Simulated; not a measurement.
# La2Co2AlSi, a composed functional: a self-consistent calculation at fixed positions

Program: an electronic-structure code (development build), plane waves with its own PAW datasets. The cell is a known structure type with other elements put in, at an estimated volume. It was generated, and needn't be a real material.

## Input

Lengths are in Å, energies in eV and positions fractional. Keys for the starting density, mixing and convergence are left out.

```yaml
crystal:
  lattice:
    - [-2.129852, 3.113307, 4.627635]
    - [4.259705, 0.0, 0.0]
    - [2.129852, 3.113307, -4.627635]
  atoms:
    - { symbol: La, position: [0.18923, 0.68923, 0.81077] }
    - { symbol: La, position: [0.81077, 0.31077, 0.18923] }
    - { symbol: Co, position: [0.29332, 0.0, 0.29332] }
    - { symbol: Co, position: [0.70668, 0.0, 0.70668] }
    - { symbol: Al, position: [0.5, 0.5, 0.5] }
    - { symbol: Si, position: [0.0, 0.0, 0.0] }
kpoints:
  mp_grid: { grid: [4, 5, 4], shift: [0.5, 0.0, 0.5] }
magnetization:
  spin_polarized: false
scf:
  occupations: { method: fermi_dirac }
  lower_state_search: "off"
hamiltonian:
  pseudopotentials: { kind: paw }
  xc: { exchange: rpbe, correlation: lda }
basis:
  ecutwfc: 420
```

## Result

- Free energy: -24175.3260 eV per cell, -4029.2210 eV per atom (its zero depends on the PAW datasets)
- Energy extrapolated to zero smearing: -24175.2583 eV per cell
- Valence electrons: 63
- k-points at the start of the run: 26
- Spin: not polarised

Electrons near each atom are the smooth valence density's integral over a sphere (radii in Å: La 1.40, Co 1.39, Al 1.40, Si 1.40). The spheres may overlap, only waves up to 11 Å⁻¹ are summed, and the values aren't ionic charges.

| Atom | Electrons |
|---|---|
| La 1 | 8.33 |
| La 2 | 8.33 |
| Co 3 | 17.22 |
| Co 4 | 17.22 |
| Al 5 | 2.25 |
| Si 6 | 5.67 |

Long-wave Fourier components of the smooth valence density, as its integral over the cell times exp(-iG·r), in electrons:

| h k l | d, Å | Re | Im |
|---|---|---|---|
| 1 0 0 | 5.166 | -1.65 | 0.00 |
| 0 0 1 | 5.166 | -1.65 | 0.00 |
| 1 0 -1 | 4.628 | 24.2 | 0.00 |
| 0 1 0 | 3.869 | 24.9 | 0.00 |
| 1 -1 -1 | 3.869 | 24.9 | 0.00 |
| 1 -1 0 | 3.516 | -15.0 | 0.00 |
| 0 1 1 | 3.516 | -15.0 | 0.00 |
| 1 0 1 | 3.113 | -11.7 | 0.00 |
| 0 1 -1 | 2.800 | 0.03 | 0.00 |
| 1 1 0 | 2.800 | 0.03 | 0.00 |
| 1 -1 -2 | 2.800 | 0.03 | 0.00 |
| 2 -1 -1 | 2.800 | 0.03 | 0.00 |
| 2 0 -1 | 2.764 | -12.2 | 0.00 |
| 1 0 -2 | 2.764 | -12.2 | 0.00 |

This state isn't known to be the ground state.
